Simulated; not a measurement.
# Sn4Zn4SiBa, PBE: a self-consistent calculation at fixed positions

Program: an electronic-structure code (development build), plane waves with its own PAW datasets. The cell is a crystal's, with a point defect. It was generated, and needn't be a real material.

## Input

Lengths are in Å, energies in eV and positions fractional. Keys for the starting density, mixing and convergence are left out.

```yaml
crystal:
  lattice:
    - [4.501473, -0.071372, -0.109481]
    - [-0.071372, 4.513338, -0.000858]
    - [-0.264483, -0.002074, 11.101596]
  atoms:
    - { symbol: Sn, position: [0.969365, 0.510838, 0.851198] }
    - { symbol: Sn, position: [0.499135, 0.087821, 0.124593] }
    - { symbol: Zn, position: [0.973747, 0.494716, 0.611705] }
    - { symbol: Zn, position: [0.480152, 0.998406, 0.380566] }
    - { symbol: Si, position: [0.047896, 0.385877, 0.239027] }
    - { symbol: Ba, position: [0.52021, 0.956901, 0.767559] }
    - { symbol: Sn, position: [0.036652, 0.012358, 0.488846] }
    - { symbol: Sn, position: [0.524889, 0.521902, 0.47292] }
    - { symbol: Zn, position: [0.051422, 0.987345, 0.004159] }
    - { symbol: Zn, position: [0.456095, 0.48626, 0.992441] }
kpoints:
  mp_grid: { grid: [4, 4, 2], shift: [0.0, 0.0, 0.5] }
magnetization:
  spin_polarized: false
scf:
  occupations: { method: gaussian, width: 0.0248 }
  lower_state_search: "off"
hamiltonian:
  pseudopotentials: { kind: paw }
  xc: pbe
basis:
  ecutwfc: 420
```

## Result

- Free energy: -43955.4657 eV per cell, -4395.5466 eV per atom (its zero depends on the PAW datasets)
- Energy extrapolated to zero smearing: -43955.4642 eV per cell
- Valence electrons: 118
- k-points at the start of the run: 16
- Spin: not polarised

Electrons near each atom are the smooth valence density's integral over a sphere (radii in Å: Sn 1.40, Zn 1.40, Si 1.40, Ba 1.40). The spheres may overlap, only waves up to 11 Å⁻¹ are summed, and the values aren't ionic charges.

| Atom | Electrons |
|---|---|
| Sn 1 | 12.46 |
| Sn 2 | 12.47 |
| Zn 3 | 11.47 |
| Zn 4 | 11.63 |
| Si 5 | 2.77 |
| Ba 6 | 7.47 |
| Sn 7 | 12.44 |
| Sn 8 | 12.48 |
| Zn 9 | 11.29 |
| Zn 10 | 11.41 |

Long-wave Fourier components of the smooth valence density, as its integral over the cell times exp(-iG·r), in electrons:

| h k l | d, Å | Re | Im |
|---|---|---|---|
| 0 0 1 | 11.092 | -1.94 | 3.37 |
| 0 0 2 | 5.546 | 33.2 | 6.77 |
| 0 1 0 | 4.512 | 2.47 | -4.39 |
| 1 0 0 | 4.496 | -4.28 | -4.17 |
| 1 0 -1 | 4.238 | 2.50 | -25.6 |
| 0 1 -1 | 4.181 | 7.34 | 16.6 |
| 0 1 1 | 4.177 | -5.89 | -24.3 |
| 1 0 1 | 4.098 | -6.70 | 17.1 |
| 0 0 3 | 3.697 | -6.21 | -11.7 |
| 1 0 -2 | 3.578 | 0.62 | -2.45 |
| 0 1 -2 | 3.502 | 5.84 | 0.49 |
| 0 1 2 | 3.497 | -7.02 | -0.67 |
| 1 0 2 | 3.413 | 1.70 | -10.7 |
| 1 -1 0 | 3.236 | -3.38 | -9.79 |

This state isn't known to be the ground state.
